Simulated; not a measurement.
# Y4Sn2, r2SCAN with spin-orbit coupling: a self-consistent calculation at fixed positions

Program: an electronic-structure code (development build), plane waves with its own PAW datasets. The cell is a known structure type with other elements put in, then strained and with its atoms displaced. It was generated, and needn't be a real material.

## Input

Lengths are in Å, energies in eV and positions fractional. Keys for the starting density, mixing and convergence are left out.

```yaml
crystal:
  lattice:
    - [5.003403, 0.213803, -0.023013]
    - [-2.316542, 4.613679, -0.038892]
    - [-0.028191, -0.07129, 6.248761]
  atoms:
    - { symbol: "Y", position: [0.345927, 0.637865, 0.77336] }
    - { symbol: "Y", position: [0.710692, 0.365415, 0.200214] }
    - { symbol: Sn, position: [0.395828, 0.744964, 0.233603] }
    - { symbol: Sn, position: [0.607835, 0.305581, 0.695409] }
    - { symbol: "Y", position: [0.957816, 0.946057, 0.973884] }
    - { symbol: "Y", position: [0.951556, 0.994434, 0.50799] }
kpoints:
  mp_grid: { grid: [4, 4, 3], shift: [0.0, 0.0, 0.5] }
magnetization:
  noncollinear: true
  spin_orbit: true
scf:
  occupations: { method: fermi_dirac, width: 0.0739 }
hamiltonian:
  pseudopotentials: { kind: paw_fr }
  xc: r2scan
basis:
  ecutwfc: 500
```

## Result

- Free energy: -27478.4497 eV per cell, -4579.7416 eV per atom (its zero depends on the PAW datasets)
- Energy extrapolated to zero smearing: -27478.3893 eV per cell
- Valence electrons: 72
- k-points at the start of the run: 26
- Spin: spinor wavefunctions, with every site's spin moment under 0.01 μB

Electrons near each atom are the smooth valence density's integral over a sphere (radii in Å: Y 1.40, Sn 1.40). The spheres may overlap, only waves up to 11 Å⁻¹ are summed, and the values aren't ionic charges.

| Atom | Electrons |
|---|---|
| Y 1 | 9.14 |
| Y 2 | 9.02 |
| Sn 3 | 12.55 |
| Sn 4 | 12.57 |
| Y 5 | 9.11 |
| Y 6 | 9.04 |

Long-wave Fourier components of the smooth valence density, as its integral over the cell times exp(-iG·r), in electrons:

| h k l | d, Å | Re | Im |
|---|---|---|---|
| 0 0 1 | 6.247 | 1.16 | 1.65 |
| 0 1 0 | 4.707 | 0.78 | 3.70 |
| 1 0 0 | 4.567 | -8.64 | 5.69 |
| 1 -1 0 | 4.268 | -1.16 | 1.08 |
| 0 1 -1 | 3.799 | -9.75 | 6.91 |
| 0 1 1 | 3.721 | 6.96 | 3.68 |
| 1 0 -1 | 3.718 | 1.33 | -1.50 |
| 1 0 1 | 3.656 | 0.04 | -2.02 |
| 1 -1 1 | 3.529 | 4.31 | 6.60 |
| 1 -1 -1 | 3.519 | -5.75 | -4.72 |
| 0 0 2 | 3.124 | -14.1 | -7.52 |
| 1 1 0 | 2.760 | 28.6 | 0.71 |
| 0 1 -2 | 2.629 | 21.7 | -4.18 |
| 1 0 -2 | 2.600 | 15.9 | -2.36 |

A later search on this cell and these settings reached a lower state, so the state above isn't the ground state.
